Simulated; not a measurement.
# Bi2F2P2, a composed functional: a self-consistent calculation at fixed positions

Program: an electronic-structure code (development build), plane waves with its own PAW datasets. The cell is a known structure type with other elements put in, at an estimated volume. It was generated, and needn't be a real material.

## Input

Lengths are in Å, energies in eV and positions fractional. Keys for the starting density, mixing and convergence are left out.

```yaml
crystal:
  lattice:
    - [3.955066, 0.0, 0.0]
    - [0.0, 3.955066, 0.0]
    - [0.0, 0.0, 6.972848]
  atoms:
    - { symbol: Bi, position: [0.25, 0.25, 0.2058] }
    - { symbol: Bi, position: [0.75, 0.75, 0.7942] }
    - { symbol: F, position: [0.25, 0.75, 0.0] }
    - { symbol: F, position: [0.75, 0.25, 0.0] }
    - { symbol: P, position: [0.25, 0.25, 0.6497] }
    - { symbol: P, position: [0.75, 0.75, 0.3503] }
kpoints:
  mp_grid: { grid: [5, 5, 3], shift: [0.0, 0.0, 0.0] }
magnetization:
  spin_polarized: false
scf:
  occupations: { method: cold, width: 0.0273 }
  lower_state_search: "off"
hamiltonian:
  pseudopotentials: { kind: paw }
  xc: { exchange: b88, correlation: pbe }
basis:
  ecutwfc: 420
```

## Result

- Free energy: -28017.0068 eV per cell, -4669.5011 eV per atom (its zero depends on the PAW datasets)
- Energy extrapolated to zero smearing: -28017.0068 eV per cell
- Valence electrons: 54
- k-points at the start of the run: 12
- Spin: not polarised

Electrons near each atom are the smooth valence density's integral over a sphere (radii in Å: Bi 1.40, F 0.96, P 1.39). The spheres may overlap, only waves up to 11 Å⁻¹ are summed, and the values aren't ionic charges.

| Atom | Electrons |
|---|---|
| Bi 1 | 12.62 |
| Bi 2 | 12.62 |
| F 3 | 6.72 |
| F 4 | 6.72 |
| P 5 | 4.17 |
| P 6 | 4.17 |

Long-wave Fourier components of the smooth valence density, as its integral over the cell times exp(-iG·r), in electrons:

| h k l | d, Å | Re | Im |
|---|---|---|---|
| 0 0 1 | 6.973 | 15.5 | 0.00 |
| 0 0 2 | 3.486 | -5.14 | 0.00 |
| 0 1 1 | 3.440 | -13.5 | 0.00 |
| 0 1 -1 | 3.440 | 13.5 | 0.00 |
| 1 0 1 | 3.440 | -13.5 | 0.00 |
| 1 0 -1 | 3.440 | 13.5 | 0.00 |
| 1 1 0 | 2.797 | -6.86 | 0.00 |
| 1 -1 0 | 2.797 | 6.86 | 0.00 |
| 0 1 2 | 2.615 | -9.32 | 0.00 |
| 0 1 -2 | 2.615 | 9.32 | 0.00 |
| 1 0 2 | 2.615 | -9.32 | 0.00 |
| 1 0 -2 | 2.615 | 9.32 | 0.00 |
| 1 1 1 | 2.596 | 7.78 | 0.00 |
| 1 1 -1 | 2.596 | 7.78 | 0.00 |

This state isn't known to be the ground state.
